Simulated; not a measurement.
# Cs2PbCl6, r2SCAN: a self-consistent calculation at fixed positions

Program: an electronic-structure code (development build), plane waves with its own PAW datasets. The cell is strained, with displaced atoms. It was generated, and needn't be a real material.

## Input

Lengths are in Å, energies in eV and positions fractional. Keys for the starting density, mixing and convergence are left out.

```yaml
crystal:
  lattice:
    - [0.075218, 5.379409, 5.251399]
    - [5.222791, 0.118013, 5.208604]
    - [5.260274, 5.374097, 0.080529]
  atoms:
    - { symbol: Cs, position: [0.245062, 0.255251, 0.252073] }
    - { symbol: Cs, position: [0.725115, 0.756012, 0.757493] }
    - { symbol: Pb, position: [0.000433, 0.981765, 0.011795] }
    - { symbol: Cl, position: [0.759687, 0.236898, 0.268378] }
    - { symbol: Cl, position: [0.248387, 0.733867, 0.245225] }
    - { symbol: Cl, position: [0.242416, 0.772854, 0.770677] }
    - { symbol: Cl, position: [0.770067, 0.241079, 0.74323] }
    - { symbol: Cl, position: [0.256092, 0.222813, 0.750171] }
    - { symbol: Cl, position: [0.739974, 0.734335, 0.275516] }
kpoints:
  mp_grid: { grid: [3, 3, 3], shift: [0.5, 0.5, 0.0] }
magnetization:
  spin_polarized: false
scf:
  occupations: { method: fermi_dirac, width: 0.0314 }
  lower_state_search: "off"
hamiltonian:
  pseudopotentials: { kind: paw }
  xc: r2scan
basis:
  ecutwfc: 500
```

## Result

- Free energy: -29807.8595 eV per cell, -3311.9844 eV per atom (its zero depends on the PAW datasets)
- Energy extrapolated to zero smearing: -29807.8595 eV per cell
- Valence electrons: 74
- k-points at the start of the run: 14
- Spin: not polarised

Electrons near each atom are the smooth valence density's integral over a sphere (radii in Å: Cs 1.40, Pb 1.40, Cl 1.28). The spheres may overlap, only waves up to 11 Å⁻¹ are summed, and the values aren't ionic charges.

| Atom | Electrons |
|---|---|
| Cs 1 | 6.68 |
| Cs 2 | 6.68 |
| Pb 3 | 11.93 |
| Cl 4 | 6.15 |
| Cl 5 | 6.20 |
| Cl 6 | 6.27 |
| Cl 7 | 6.17 |
| Cl 8 | 6.19 |
| Cl 9 | 6.16 |

Long-wave Fourier components of the smooth valence density, as the integral over the cell of the density times exp(-iG·r), in electrons:

| h k l | d, Å | Re | Im |
|---|---|---|---|
| 1 1 1 | 6.151 | 14.7 | 0.38 |
| 1 0 0 | 6.035 | 11.5 | -0.15 |
| 0 0 1 | 6.026 | 10.7 | -0.79 |
| 0 1 0 | 5.971 | 12.9 | 1.23 |
| 1 0 1 | 5.316 | 9.97 | -3.60 |
| 0 1 1 | 5.203 | 10.2 | 4.82 |
| 1 1 0 | 5.189 | 10.1 | -1.32 |
| 1 1 2 | 3.759 | 8.73 | 1.22 |
| 2 1 1 | 3.757 | 8.24 | -0.84 |
| 1 2 1 | 3.687 | 8.54 | 2.37 |
| 1 -1 0 | 3.679 | 8.18 | -0.02 |
| 0 1 -1 | 3.670 | 8.08 | 0.14 |
| 1 0 -1 | 3.661 | 8.12 | -1.03 |
| 2 1 2 | 3.234 | 7.03 | -0.49 |

This state isn't known to be the ground state.
